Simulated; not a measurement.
# Ir4LuTm, PBE: a self-consistent calculation at fixed positions

Program: an electronic-structure code (development build), plane waves with its own PAW datasets. The cell is a crystal's, with a point defect. It was generated, and needn't be a real material.

## Input

Lengths are in Å, energies in eV and positions fractional. Keys for the starting density, mixing and convergence are left out.

```yaml
crystal:
  lattice:
    - [0.152436, 3.628661, 3.730415]
    - [3.840103, 0.136018, 3.746832]
    - [3.987269, 3.792244, -0.011148]
  atoms:
    - { symbol: Ir, position: [0.627537, 0.654921, 0.612985] }
    - { symbol: Ir, position: [0.130397, 0.61231, 0.622282] }
    - { symbol: Ir, position: [0.634614, 0.614539, 0.128957] }
    - { symbol: Ir, position: [0.629879, 0.123834, 0.634497] }
    - { symbol: Lu, position: [0.001077, 0.997842, 0.006013] }
    - { symbol: Tm, position: [0.253136, 0.244483, 0.255918] }
kpoints:
  mp_grid: { grid: [4, 4, 4], shift: [0.5, 0.0, 0.0] }
magnetization:
  spin_polarized: false
scf:
  occupations: { method: fermi_dirac }
  lower_state_search: "off"
hamiltonian:
  pseudopotentials: { kind: paw }
  xc: pbe
basis:
  ecutwfc: 420
```

## Result

- Free energy: -75389.0489 eV per cell, -12564.8415 eV per atom (its zero depends on the PAW datasets)
- Energy extrapolated to zero smearing: -75388.8023 eV per cell
- Valence electrons: 116
- k-points at the start of the run: 32
- Spin: not polarised

Electrons near each atom are the smooth valence density's integral over a sphere (radii in Å: Ir 1.40, Lu 1.40, Tm 1.40). The spheres may overlap, only waves up to 11 Å⁻¹ are summed, and the values aren't ionic charges.

| Atom | Electrons |
|---|---|
| Ir 1 | 16.19 |
| Ir 2 | 16.28 |
| Ir 3 | 16.17 |
| Ir 4 | 16.26 |
| Lu 5 | 22.97 |
| Tm 6 | 21.03 |

Long-wave Fourier components of the smooth valence density, as its integral over the cell times exp(-iG·r), in electrons:

| h k l | d, Å | Re | Im |
|---|---|---|---|
| 0 0 1 | 4.439 | 0.73 | -1.62 |
| 1 1 1 | 4.421 | 3.16 | -1.20 |
| 0 1 0 | 4.212 | 3.36 | 0.12 |
| 1 0 0 | 4.187 | 2.38 | 0.09 |
| 0 1 1 | 3.828 | 1.53 | -0.32 |
| 1 1 0 | 3.744 | -1.05 | 0.05 |
| 1 0 1 | 3.634 | 2.41 | 0.17 |
| 1 1 2 | 2.748 | 30.9 | -1.68 |
| 1 2 1 | 2.679 | 30.9 | 5.01 |
| 1 0 -1 | 2.674 | 30.5 | 0.97 |
| 0 1 -1 | 2.618 | 29.7 | -1.21 |
| 2 1 1 | 2.598 | 29.8 | -1.84 |
| 1 -1 0 | 2.536 | 29.2 | 0.55 |
| 0 1 2 | 2.347 | 24.4 | 24.0 |

This state isn't known to be the ground state.
